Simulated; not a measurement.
# Sn4Zn3Ba2, PBE: a self-consistent calculation at fixed positions

Program: an electronic-structure code (development build), plane waves with its own PAW datasets. The cell is a crystal's, with a point defect. It was generated, and needn't be a real material.

## Input

Lengths are in Å, energies in eV and positions fractional. Keys for the starting density, mixing and convergence are left out.

```yaml
crystal:
  lattice:
    - [4.867262, 0.193437, -0.013895]
    - [0.193437, 4.768246, -0.127186]
    - [-0.033567, -0.307253, 11.275192]
  atoms:
    - { symbol: Sn, position: [0.004272, 0.53716, 0.872179] }
    - { symbol: Sn, position: [0.583889, 0.039001, 0.148809] }
    - { symbol: Zn, position: [0.575925, 0.986064, 0.39684] }
    - { symbol: Ba, position: [0.998828, 0.493745, 0.249439] }
    - { symbol: Ba, position: [0.480229, 0.029143, 0.74117] }
    - { symbol: Sn, position: [0.00779, 0.945375, 0.512093] }
    - { symbol: Sn, position: [0.459609, 0.454838, 0.49251] }
    - { symbol: Zn, position: [0.996304, 0.096591, 0.026036] }
    - { symbol: Zn, position: [0.517831, 0.518096, 0.981105] }
kpoints:
  mp_grid: { grid: [4, 4, 2], shift: [0.0, 0.5, 0.5] }
magnetization:
  spin_polarized: false
scf:
  occupations: { method: fermi_dirac }
  lower_state_search: "off"
hamiltonian:
  pseudopotentials: { kind: paw }
  xc: pbe
basis:
  ecutwfc: 420
```

## Result

- Free energy: -45954.9156 eV per cell, -5106.1017 eV per atom (its zero depends on the PAW datasets)
- Energy extrapolated to zero smearing: -45954.8389 eV per cell
- Valence electrons: 112
- k-points at the start of the run: 16
- Spin: not polarised

Electrons near each atom are the smooth valence density's integral over a sphere (radii in Å: Sn 1.40, Zn 1.40, Ba 1.40). The spheres may overlap, only waves up to 11 Å⁻¹ are summed, and the values aren't ionic charges.

| Atom | Electrons |
|---|---|
| Sn 1 | 12.25 |
| Sn 2 | 12.31 |
| Zn 3 | 11.44 |
| Ba 4 | 7.42 |
| Ba 5 | 7.35 |
| Sn 6 | 12.26 |
| Sn 7 | 12.27 |
| Zn 8 | 11.21 |
| Zn 9 | 11.11 |

Long-wave Fourier components of the smooth valence density, as its integral over the cell times exp(-iG·r), in electrons:

| h k l | d, Å | Re | Im |
|---|---|---|---|
| 0 0 1 | 11.263 | 3.82 | -8.31 |
| 0 0 2 | 5.631 | 28.7 | 8.29 |
| 1 0 0 | 4.855 | -7.07 | 7.34 |
| 0 1 0 | 4.752 | 8.01 | -4.63 |
| 0 1 -1 | 4.465 | -6.91 | 6.04 |
| 1 0 -1 | 4.463 | 1.14 | -3.53 |
| 1 0 1 | 4.455 | 16.9 | 11.3 |
| 0 1 1 | 4.296 | -14.7 | -17.2 |
| 0 0 3 | 3.754 | -13.9 | -5.67 |
| 0 1 -2 | 3.732 | 4.85 | 15.0 |
| 1 0 -2 | 3.682 | -0.85 | -3.74 |
| 1 0 2 | 3.673 | 0.41 | 1.06 |
| 1 1 0 | 3.541 | 0.53 | 12.8 |
| 0 1 2 | 3.539 | -8.12 | -17.7 |

This state isn't known to be the ground state.
